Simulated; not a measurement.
# F6YCs2Na, BLYP: a self-consistent calculation at fixed positions

Program: an electronic-structure code (development build), plane waves with its own PAW datasets. The cell is strained, with displaced atoms. It was generated, and needn't be a real material.

## Input

Lengths are in Å, energies in eV and positions fractional. Keys for the starting density, mixing and convergence are left out.

```yaml
crystal:
  lattice:
    - [0.031961, 4.684867, 4.79505]
    - [4.560223, 0.147471, 4.67954]
    - [4.722565, 4.7317, -0.014871]
  atoms:
    - { symbol: F, position: [0.760659, 0.253467, 0.228286] }
    - { symbol: F, position: [0.239931, 0.782345, 0.22671] }
    - { symbol: F, position: [0.280851, 0.730558, 0.730278] }
    - { symbol: F, position: [0.733296, 0.262505, 0.774812] }
    - { symbol: F, position: [0.274228, 0.26224, 0.729858] }
    - { symbol: F, position: [0.770088, 0.752321, 0.227496] }
    - { symbol: "Y", position: [0.018763, 0.985791, 0.003205] }
    - { symbol: Cs, position: [0.233364, 0.233917, 0.261647] }
    - { symbol: Cs, position: [0.721319, 0.789006, 0.740751] }
    - { symbol: Na, position: [0.469895, 0.516226, 0.49884] }
kpoints:
  mp_grid: { grid: [4, 4, 4], shift: [0.5, 0.0, 0.5] }
magnetization:
  spin_polarized: false
scf:
  occupations: { method: fermi_dirac }
  lower_state_search: "off"
hamiltonian:
  pseudopotentials: { kind: paw }
  xc: blyp
basis:
  ecutwfc: 420
```

## Result

- Free energy: -21610.8792 eV per cell, -2161.0879 eV per atom (its zero depends on the PAW datasets)
- Energy extrapolated to zero smearing: -21610.8792 eV per cell
- Valence electrons: 80
- k-points at the start of the run: 32
- Spin: not polarised

Electrons near each atom are the smooth valence density's integral over a sphere (radii in Å: F 0.96, Y 1.40, Cs 1.40, Na 1.40). The spheres may overlap, only waves up to 11 Å⁻¹ are summed, and the values aren't ionic charges.

| Atom | Electrons |
|---|---|
| F 1 | 6.68 |
| F 2 | 6.73 |
| F 3 | 6.68 |
| F 4 | 6.67 |
| F 5 | 6.68 |
| F 6 | 6.67 |
| Y 7 | 8.79 |
| Cs 8 | 6.68 |
| Cs 9 | 6.68 |
| Na 10 | 8.47 |

Long-wave Fourier components of the smooth valence density, as its integral over the cell times exp(-iG·r), in electrons:

| h k l | d, Å | Re | Im |
|---|---|---|---|
| 0 0 1 | 5.476 | 1.57 | -0.09 |
| 1 1 1 | 5.453 | -0.47 | -1.15 |
| 1 0 0 | 5.398 | -1.53 | -2.32 |
| 0 1 0 | 5.225 | 1.56 | 1.12 |
| 1 1 0 | 4.742 | 17.3 | 0.32 |
| 1 0 1 | 4.631 | 17.2 | -2.07 |
| 0 1 1 | 4.621 | 17.2 | -2.45 |
| 1 0 -1 | 3.358 | 8.80 | 9.06 |
| 2 1 1 | 3.351 | 8.04 | 3.50 |
| 1 1 2 | 3.343 | 8.72 | 0.32 |
| 0 1 -1 | 3.277 | 8.30 | 2.14 |
| 1 2 1 | 3.264 | 7.73 | -2.26 |
| 1 -1 0 | 3.204 | 7.58 | 0.64 |
| 2 1 0 | 2.876 | -2.99 | -2.73 |

This state isn't known to be the ground state.
